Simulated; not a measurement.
# W2Y, LDA: a self-consistent calculation at fixed positions

Program: an electronic-structure code (development build), plane waves with its own PAW datasets. The cell is a known structure type with other elements put in, at an estimated volume. It was generated, and needn't be a real material.

## Input

Lengths are in Å, energies in eV and positions fractional. Keys for the starting density, mixing and convergence are left out.

```yaml
crystal:
  lattice:
    - [0.0, 3.51022117, 3.51022117]
    - [3.51022117, 0.0, 3.51022117]
    - [3.51022117, 3.51022117, 0.0]
  atoms:
    - { symbol: W, position: [0.25, 0.25, 0.25], spin: 1, spin_axis: [-0.70055, -0.46787, 0.53883] }
    - { symbol: W, position: [0.75, 0.75, 0.75], spin: 1, spin_axis: [0.06591, -0.53301, 0.84354] }
    - { symbol: "Y", position: [0.0, 0.0, 0.0] }
kpoints:
  mp_grid: { grid: [5, 5, 5], shift: [0.0, 0.0, 0.0] }
magnetization:
  noncollinear: true
  spin_orbit: false
scf:
  occupations: { method: gaussian, width: 0.1171 }
hamiltonian:
  pseudopotentials: { kind: paw }
  xc: lda
basis:
  ecutwfc: 420
```

## Result

- Free energy: -23996.6994 eV per cell, -7998.8998 eV per atom (its zero depends on the PAW datasets)
- Energy extrapolated to zero smearing: -23996.6881 eV per cell
- Valence electrons: 39
- k-points at the start of the run: 125 (the crystal's symmetry wasn't imposed)
- Spin: spinor wavefunctions
- Total spin moment of the cell: about (0.0, 0.0, 0.0) μB

Electrons near each atom are the smooth valence density's integral over a sphere (radii in Å: W 1.40, Y 1.40). The spheres may overlap, only waves up to 11 Å⁻¹ are summed, and the values aren't ionic charges. The spin moments are the program's own, under a smooth weight round each atom that overlaps its neighbours', so an atom can show some of a neighbour's spin and they needn't add up to the total.

| Atom | Electrons | Spin moment (x, y, z), μB |
|---|---|---|
| W 1 | 12.01 | -0.43, -0.63, 0.86 |
| W 2 | 12.01 | 0.43, 0.63, -0.86 |
| Y 3 | 9.12 | 0.00, 0.00, 0.00 |

Long-wave Fourier components of the smooth valence density, as its integral over the cell times exp(-iG·r), in electrons:

| h k l | d, Å | Re | Im |
|---|---|---|---|
| 0 0 1 | 4.053 | 6.98 | 0.00 |
| 0 1 0 | 4.053 | 6.98 | 0.00 |
| 1 0 0 | 4.053 | 6.98 | 0.00 |
| 1 1 1 | 4.053 | 6.98 | 0.00 |
| 0 1 1 | 3.510 | -10.7 | 0.00 |
| 1 0 1 | 3.510 | -10.7 | 0.00 |
| 1 1 0 | 3.510 | -10.7 | 0.00 |
| 0 1 -1 | 2.482 | 15.5 | 0.00 |
| 1 0 -1 | 2.482 | 15.5 | 0.00 |
| 1 1 2 | 2.482 | 15.5 | 0.00 |
| 1 2 1 | 2.482 | 15.5 | 0.00 |
| 1 -1 0 | 2.482 | 15.5 | 0.00 |
| 2 1 1 | 2.482 | 15.5 | 0.00 |
| 0 1 2 | 2.117 | 3.09 | 0.00 |

This state isn't known to be the ground state.
